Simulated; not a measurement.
# O12B4Co4, PBE +U: a self-consistent calculation at fixed positions

Program: an electronic-structure code (development build), plane waves with its own PAW datasets. The cell is a known structure type with other elements put in, at an estimated volume. It was generated, and needn't be a real material.

## Input

Lengths are in Å, energies in eV and positions fractional. Keys for the starting density, mixing and convergence are left out.

```yaml
crystal:
  lattice:
    - [3.30559706, -3.60411224, 0.0]
    - [1.10186634, 3.60411224, 0.0]
    - [0.0, 0.0, -5.46725926]
  atoms:
    - { symbol: O, position: [0.4635, 0.6095, 0.75] }
    - { symbol: O, position: [0.9635, 0.1095, 0.75] }
    - { symbol: O, position: [0.0365, 0.8905, 0.25] }
    - { symbol: O, position: [0.5365, 0.3905, 0.25] }
    - { symbol: B, position: [0.0, 0.0, 0.0] }
    - { symbol: B, position: [0.5, 0.5, 0.0] }
    - { symbol: B, position: [0.0, 0.0, 0.5] }
    - { symbol: B, position: [0.5, 0.5, 0.5] }
    - { symbol: O, position: [0.3185, 0.0445, 0.559] }
    - { symbol: O, position: [0.8185, 0.5445, 0.559] }
    - { symbol: O, position: [0.1815, 0.4555, 0.059] }
    - { symbol: O, position: [0.6815, 0.9555, 0.059] }
    - { symbol: O, position: [0.1815, 0.4555, 0.441] }
    - { symbol: O, position: [0.6815, 0.9555, 0.441] }
    - { symbol: O, position: [0.3185, 0.0445, 0.941] }
    - { symbol: O, position: [0.8185, 0.5445, 0.941] }
    - { symbol: Co, position: [0.3735, 0.8795, 0.25] }
    - { symbol: Co, position: [0.8735, 0.3795, 0.25] }
    - { symbol: Co, position: [0.1265, 0.6205, 0.75] }
    - { symbol: Co, position: [0.6265, 0.1205, 0.75] }
kpoints:
  mp_grid: { grid: [4, 6, 4], shift: [0.5, 0.5, 0.5] }
magnetization:
  spin_polarized: true
scf:
  occupations: { method: fermi_dirac, width: 0.0146 }
hamiltonian:
  pseudopotentials: { kind: paw }
  xc: pbe
  hubbard:
    projectors: all-electron-ortho-atomic
    sites:
      - { species: Co, l: d, u_eff: 2.86 }
      - { species: O, l: p, u_eff: 4.78 }
basis:
  ecutwfc: 420
```

## Result

- Free energy: -27845.2760 eV per cell, -1392.2638 eV per atom (its zero depends on the PAW datasets)
- Energy extrapolated to zero smearing: -27845.2760 eV per cell
- Valence electrons: 152
- k-points at the start of the run: 48 (the crystal's symmetry wasn't imposed)
- Spin: collinear
- Total spin moment of the cell: about 0.0 μB

Electrons near each atom are the smooth valence density's integral over a sphere (radii in Å: O 0.95, B 1.15, Co 1.39). The spheres may overlap, only waves up to 11 Å⁻¹ are summed, and the values aren't ionic charges. The spin moments are the program's own, from other spheres that don't overlap.

| Atom | Electrons | Spin moment, μB |
|---|---|---|
| O 1 | 6.57 | 0.03 |
| O 2 | 6.57 | -0.03 |
| O 3 | 6.57 | 0.03 |
| O 4 | 6.57 | -0.03 |
| B 5 | 6.41 | 0.00 |
| B 6 | 6.41 | 0.00 |
| B 7 | 6.41 | 0.00 |
| B 8 | 6.41 | 0.00 |
| O 9 | 6.47 | -0.10 |
| O 10 | 6.47 | 0.10 |
| O 11 | 6.47 | -0.10 |
| O 12 | 6.47 | 0.10 |
| O 13 | 6.47 | -0.10 |
| O 14 | 6.47 | 0.10 |
| O 15 | 6.47 | -0.10 |
| O 16 | 6.47 | 0.10 |
| Co 17 | 22.21 | -2.52 |
| Co 18 | 22.21 | 2.52 |
| Co 19 | 22.21 | -2.52 |
| Co 20 | 22.21 | 2.52 |

Long-wave Fourier components of the smooth valence density, as its integral over the cell times exp(-iG·r), in electrons:

| h k l | d, Å | Re | Im |
|---|---|---|---|
| 1 -1 0 | 3.604 | -41.5 | 0.00 |
| 1 -1 1 | 3.009 | -3.38 | 0.00 |
| 1 -1 -1 | 3.009 | 3.38 | 0.00 |
| 0 0 2 | 2.734 | -35.5 | 0.00 |
| 1 -1 2 | 2.178 | 32.0 | 0.00 |
| 1 -1 -2 | 2.178 | 32.0 | 0.00 |
| 1 1 0 | 2.107 | -3.96 | 0.00 |
| 2 0 0 | 2.107 | -3.90 | 0.00 |
| 1 1 1 | 1.966 | -25.3 | 0.00 |
| 1 1 -1 | 1.966 | 25.3 | 0.00 |
| 2 0 1 | 1.966 | 25.3 | 0.00 |
| 2 0 -1 | 1.966 | -25.3 | 0.00 |
| 2 -2 0 | 1.802 | 12.2 | 0.00 |
| 2 -2 1 | 1.712 | -9.49 | 0.00 |

This state isn't known to be the ground state.
